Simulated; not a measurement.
# Sr4Si4N8, a composed functional: a self-consistent calculation at fixed positions

Program: an electronic-structure code (development build), plane waves with its own PAW datasets. The cell is a known structure type with other elements put in, at an estimated volume, with no exact symmetry. It was generated, and needn't be a real material.

## Input

Lengths are in Å, energies in eV and positions fractional. Keys for the starting density, mixing and convergence are left out.

```yaml
crystal:
  lattice:
    - [5.93141542, -0.02592375, 0.01108745]
    - [-0.03159686, 7.23161839, -0.01175203]
    - [-2.16618899, 0.00137347, 5.00047152]
  atoms:
    - { symbol: Sr, position: [0.353907, 0.560278, 0.165252] }
    - { symbol: Sr, position: [0.62802, 0.107019, 0.299205] }
    - { symbol: Sr, position: [0.638311, 0.402205, 0.810577] }
    - { symbol: Sr, position: [0.316283, 0.93621, 0.648922] }
    - { symbol: Si, position: [0.097793, 0.120402, 0.015294] }
    - { symbol: Si, position: [0.932002, 0.64352, 0.479465] }
    - { symbol: Si, position: [0.922584, 0.838918, 0.951342] }
    - { symbol: Si, position: [0.098361, 0.359058, 0.548321] }
    - { symbol: "N", position: [0.24978, 0.602174, 0.573652] }
    - { symbol: "N", position: [0.751989, 0.074538, 0.923307] }
    - { symbol: "N", position: [0.790935, 0.403634, 0.381888] }
    - { symbol: "N", position: [0.212897, 0.902982, 0.108816] }
    - { symbol: "N", position: [0.231191, 0.232647, 0.364661] }
    - { symbol: "N", position: [0.826372, 0.733709, 0.120921] }
    - { symbol: "N", position: [0.793295, 0.791387, 0.617198] }
    - { symbol: "N", position: [0.260454, 0.262983, 0.894721] }
kpoints:
  mp_grid: { grid: [4, 3, 4], shift: [0.5, 0.0, 0.0] }
magnetization:
  spin_polarized: false
scf:
  occupations: { method: fermi_dirac, width: 0.115 }
  lower_state_search: "off"
hamiltonian:
  pseudopotentials: { kind: paw }
  xc: { exchange: { rpbe: 0.3, b88: 0.7 }, correlation: vwn5 }
basis:
  ecutwfc: 420
```

## Result

- Free energy: -20153.4765 eV per cell, -1259.5923 eV per atom (its zero depends on the PAW datasets)
- Energy extrapolated to zero smearing: -20153.4765 eV per cell
- Valence electrons: 96
- k-points at the start of the run: 24
- Spin: not polarised

Electrons near each atom are the smooth valence density's integral over a sphere (radii in Å: Sr 1.40, Si 1.40, N 1.02). The spheres may overlap, only waves up to 11 Å⁻¹ are summed, and the values aren't ionic charges.

| Atom | Electrons |
|---|---|
| Sr 1 | 8.14 |
| Sr 2 | 8.24 |
| Sr 3 | 8.16 |
| Sr 4 | 8.17 |
| Si 5 | 5.34 |
| Si 6 | 5.24 |
| Si 7 | 6.85 |
| Si 8 | 5.23 |
| N 9 | 5.08 |
| N 10 | 4.99 |
| N 11 | 5.15 |
| N 12 | 5.30 |
| N 13 | 5.09 |
| N 14 | 5.30 |
| N 15 | 5.19 |
| N 16 | 5.15 |

Long-wave Fourier components of the smooth valence density, as the integral over the cell of the density times exp(-iG·r), in electrons:

| h k l | d, Å | Re | Im |
|---|---|---|---|
| 0 1 0 | 7.231 | 1.05 | -2.54 |
| 1 0 0 | 5.447 | -2.97 | -3.02 |
| 0 0 1 | 5.005 | 0.59 | -2.31 |
| 1 0 -1 | 4.735 | -0.23 | 2.27 |
| 1 -1 0 | 4.370 | 1.54 | -6.46 |
| 1 1 0 | 4.331 | 0.95 | 6.08 |
| 0 1 -1 | 4.121 | 6.02 | -2.09 |
| 0 1 1 | 4.109 | 3.81 | 0.08 |
| 1 -1 -1 | 3.971 | 5.91 | -2.46 |
| 1 1 -1 | 3.953 | 3.71 | 2.99 |
| 0 2 0 | 3.616 | 0.70 | 1.23 |
| 1 0 1 | 3.121 | -0.78 | 0.86 |
| 1 -2 0 | 3.025 | -6.70 | -4.60 |
| 1 2 0 | 3.000 | -9.18 | 0.50 |

This state isn't known to be the ground state.
